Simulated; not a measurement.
# YCd, PBE: a self-consistent calculation at fixed positions

Program: an electronic-structure code (development build), plane waves with its own PAW datasets. The cell matches entry 1524798 of the Crystallography Open Database, at 1.004 times its volume per atom.

## Input

Lengths are in Å, energies in eV and positions fractional. Keys for the starting density, mixing and convergence are left out.

```yaml
crystal:
  lattice:
    - [3.724265, 0.0, 0.0]
    - [0.0, 3.724265, 0.0]
    - [0.0, 0.0, 3.724265]
  atoms:
    - { symbol: "Y", position: [0.5, 0.5, 0.5] }
    - { symbol: Cd, position: [0.0, 0.0, 0.0] }
kpoints:
  mp_grid: { grid: [5, 5, 5], shift: [0.5, 0.5, 0.5] }
magnetization:
  spin_polarized: false
scf:
  occupations: { method: fermi_dirac }
  lower_state_search: "off"
hamiltonian:
  pseudopotentials: { kind: paw }
  xc: pbe
basis:
  ecutwfc: 420
```

## Result

- Free energy: -12103.8769 eV per cell, -6051.9385 eV per atom (its zero depends on the PAW datasets)
- Energy extrapolated to zero smearing: -12103.8429 eV per cell
- Valence electrons: 31
- k-points at the start of the run: 10
- Spin: not polarised

Electrons near each atom are the smooth valence density's integral over a sphere (radii in Å: Y 1.40, Cd 1.40). The spheres may overlap, only waves up to 11 Å⁻¹ are summed, and the values aren't ionic charges.

| Atom | Electrons |
|---|---|
| Y 1 | 8.80 |
| Cd 2 | 18.83 |

Long-wave Fourier components of the smooth valence density, as its integral over the cell times exp(-iG·r), in electrons:

| h k l | d, Å | Re | Im |
|---|---|---|---|
| 0 0 1 | 3.724 | 8.83 | 0.00 |
| 0 1 0 | 3.724 | 8.83 | 0.00 |
| 1 0 0 | 3.724 | 8.83 | 0.00 |
| 0 1 1 | 2.634 | 16.6 | 0.00 |
| 0 1 -1 | 2.634 | 16.6 | 0.00 |
| 1 0 1 | 2.634 | 16.6 | 0.00 |
| 1 0 -1 | 2.634 | 16.6 | 0.00 |
| 1 1 0 | 2.634 | 16.6 | 0.00 |
| 1 -1 0 | 2.634 | 16.6 | 0.00 |
| 1 1 1 | 2.150 | 6.62 | 0.00 |
| 1 1 -1 | 2.150 | 6.62 | 0.00 |
| 1 -1 1 | 2.150 | 6.62 | 0.00 |
| 1 -1 -1 | 2.150 | 6.62 | 0.00 |
| 0 0 2 | 1.862 | 10.8 | 0.00 |

This state isn't known to be the ground state.
